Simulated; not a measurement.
# F11Hf2VNa, PBE: a self-consistent calculation at fixed positions

Program: an electronic-structure code (development build), plane waves with its own PAW datasets. The cell is a slab in vacuum. It was generated, and needn't be a real material.

## Input

Lengths are in Å, energies in eV and positions fractional. Keys for the starting density, mixing and convergence are left out.

```yaml
crystal:
  lattice:
    - [5.672063, 0.0, 0.0]
    - [1.64426, -5.43091, 0.0]
    - [0.0, 0.0, 14.230466]
  atoms:
    - { symbol: F, position: [0.586225, 0.511713, 0.351814] }
    - { symbol: F, position: [0.084978, 0.086878, 0.453173] }
    - { symbol: Hf, position: [0.736986, 0.726431, 0.290464] }
    - { symbol: Hf, position: [0.550328, 0.453674, 0.029608] }
    - { symbol: V, position: [0.072018, 0.10213, 0.150127] }
    - { symbol: F, position: [0.59757, 0.61922, 0.155107] }
    - { symbol: F, position: [0.042427, 0.408445, 0.25534] }
    - { symbol: F, position: [0.844821, 0.248249, 0.07974] }
    - { symbol: F, position: [0.239669, 0.864143, 0.068795] }
    - { symbol: F, position: [0.382263, 0.015168, 0.254044] }
    - { symbol: F, position: [0.975923, 0.646015, 0.403766] }
    - { symbol: F, position: [0.644842, 0.00283, 0.41806] }
    - { symbol: Na, position: [0.3252, 0.319943, 0.398008] }
    - { symbol: F, position: [0.327798, 0.320081, 0.087261] }
    - { symbol: F, position: [0.953299, 0.928018, 0.242017] }
kpoints:
  mp_grid: { grid: [4, 4, 1], shift: [0.5, 0.5, 0.0] }
magnetization:
  spin_polarized: false
scf:
  occupations: { method: fermi_dirac }
  lower_state_search: "off"
hamiltonian:
  pseudopotentials: { kind: paw }
  xc: pbe
basis:
  ecutwfc: 420
```

## Result

- Free energy: -44739.0903 eV per cell, -2982.6060 eV per atom (its zero depends on the PAW datasets)
- Energy extrapolated to zero smearing: -44738.7846 eV per cell
- Valence electrons: 151
- k-points at the start of the run: 8
- Spin: not polarised

Electrons near each atom are the smooth valence density's integral over a sphere (radii in Å: F 0.96, Hf 1.40, V 1.40, Na 1.40). The spheres may overlap, only waves up to 11 Å⁻¹ are summed, and the values aren't ionic charges.

| Atom | Electrons |
|---|---|
| F 1 | 6.76 |
| F 2 | 6.46 |
| Hf 3 | 24.17 |
| Hf 4 | 24.40 |
| V 5 | 13.42 |
| F 6 | 6.74 |
| F 7 | 6.68 |
| F 8 | 6.96 |
| F 9 | 6.72 |
| F 10 | 6.68 |
| F 11 | 6.67 |
| F 12 | 6.60 |
| Na 13 | 8.41 |
| F 14 | 6.78 |
| F 15 | 6.77 |

Long-wave Fourier components of the smooth valence density, as its integral over the cell times exp(-iG·r), in electrons:

| h k l | d, Å | Re | Im |
|---|---|---|---|
| 0 0 1 | 14.230 | 17.9 | -96.0 |
| 0 0 2 | 7.115 | -1.82 | -0.57 |
| 0 1 0 | 5.431 | -13.6 | -0.20 |
| 1 0 0 | 5.429 | -10.8 | 16.0 |
| 0 1 1 | 5.074 | -5.90 | -12.8 |
| 0 1 -1 | 5.074 | -27.5 | -15.7 |
| 1 0 1 | 5.072 | -2.49 | -6.29 |
| 1 0 -1 | 5.072 | -32.0 | -1.41 |
| 0 0 3 | 4.744 | 24.5 | -27.3 |
| 1 1 0 | 4.556 | 1.73 | -18.2 |
| 1 1 1 | 4.339 | 25.1 | 1.80 |
| 1 1 -1 | 4.339 | 55.1 | -31.9 |
| 0 1 2 | 4.317 | -30.7 | -30.9 |
| 0 1 -2 | 4.317 | 2.40 | -24.3 |

This state isn't known to be the ground state.
